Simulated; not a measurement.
# Mg3Pd3Gd3, a composed functional: a self-consistent calculation at fixed positions

Program: an electronic-structure code (development build), plane waves with its own PAW datasets. The cell is a known structure type with other elements put in, at an estimated volume. It was generated, and needn't be a real material.

## Input

Lengths are in Å, energies in eV and positions fractional. Keys for the starting density, mixing and convergence are left out.

```yaml
crystal:
  lattice:
    - [3.712435, 6.430127, 0.0]
    - [-3.712435, 6.430127, 0.0]
    - [0.0, 0.0, 4.051724]
  atoms:
    - { symbol: Mg, position: [0.754, 0.246, 0.5] }
    - { symbol: Mg, position: [0.246, 0.0, 0.5] }
    - { symbol: Mg, position: [0.0, 0.754, 0.5] }
    - { symbol: Pd, position: [0.0, 0.0, 0.0] }
    - { symbol: Pd, position: [0.3333, 0.3334, 0.5] }
    - { symbol: Pd, position: [0.6667, 0.6666, 0.5] }
    - { symbol: Gd, position: [0.4125, 0.5875, 0.0] }
    - { symbol: Gd, position: [0.5875, 0.0, 0.0] }
    - { symbol: Gd, position: [0.0, 0.4125, 0.0] }
kpoints:
  mp_grid: { grid: [3, 3, 5], shift: [0.0, 0.0, 0.0] }
magnetization:
  spin_polarized: false
scf:
  occupations: { method: fermi_dirac }
  lower_state_search: "off"
hamiltonian:
  pseudopotentials: { kind: paw }
  xc: { exchange: { pbe: 0.71, slater: 0.29 }, correlation: pbe }
basis:
  ecutwfc: 420
```

## Result

- Free energy: -54242.2598 eV per cell, -6026.9178 eV per atom (its zero depends on the PAW datasets)
- Energy extrapolated to zero smearing: -54240.9430 eV per cell
- Valence electrons: 138
- k-points at the start of the run: 12
- Spin: not polarised

Electrons near each atom are the smooth valence density's integral over a sphere (radii in Å: Mg 1.40, Pd 1.40, Gd 1.40). The spheres may overlap, only waves up to 11 Å⁻¹ are summed, and the values aren't ionic charges.

| Atom | Electrons |
|---|---|
| Mg 1 | 9.08 |
| Mg 2 | 9.09 |
| Mg 3 | 9.08 |
| Pd 4 | 17.37 |
| Pd 5 | 17.32 |
| Pd 6 | 17.32 |
| Gd 7 | 15.86 |
| Gd 8 | 15.86 |
| Gd 9 | 15.86 |

Long-wave Fourier components of the smooth valence density, as its integral over the cell times exp(-iG·r), in electrons:

| h k l | d, Å | Re | Im |
|---|---|---|---|
| 1 0 0 | 6.430 | -1.50 | 0.00 |
| 1 1 0 | 6.430 | -1.50 | 0.00 |
| 0 1 0 | 6.430 | -1.52 | 0.00 |
| 0 0 1 | 4.052 | 0.79 | 0.00 |
| 2 1 0 | 3.712 | 17.6 | -8.68 |
| 1 -1 0 | 3.712 | 17.6 | 8.68 |
| 1 2 0 | 3.712 | 17.6 | 8.68 |
| 1 0 1 | 3.428 | 9.57 | 0.00 |
| 1 0 -1 | 3.428 | 9.57 | 0.00 |
| 1 1 1 | 3.428 | 9.57 | 0.00 |
| 1 1 -1 | 3.428 | 9.57 | 0.00 |
| 0 1 1 | 3.428 | 9.58 | 0.00 |
| 0 1 -1 | 3.428 | 9.58 | 0.00 |
| 2 0 0 | 3.215 | 13.9 | 0.00 |

This state isn't known to be the ground state.
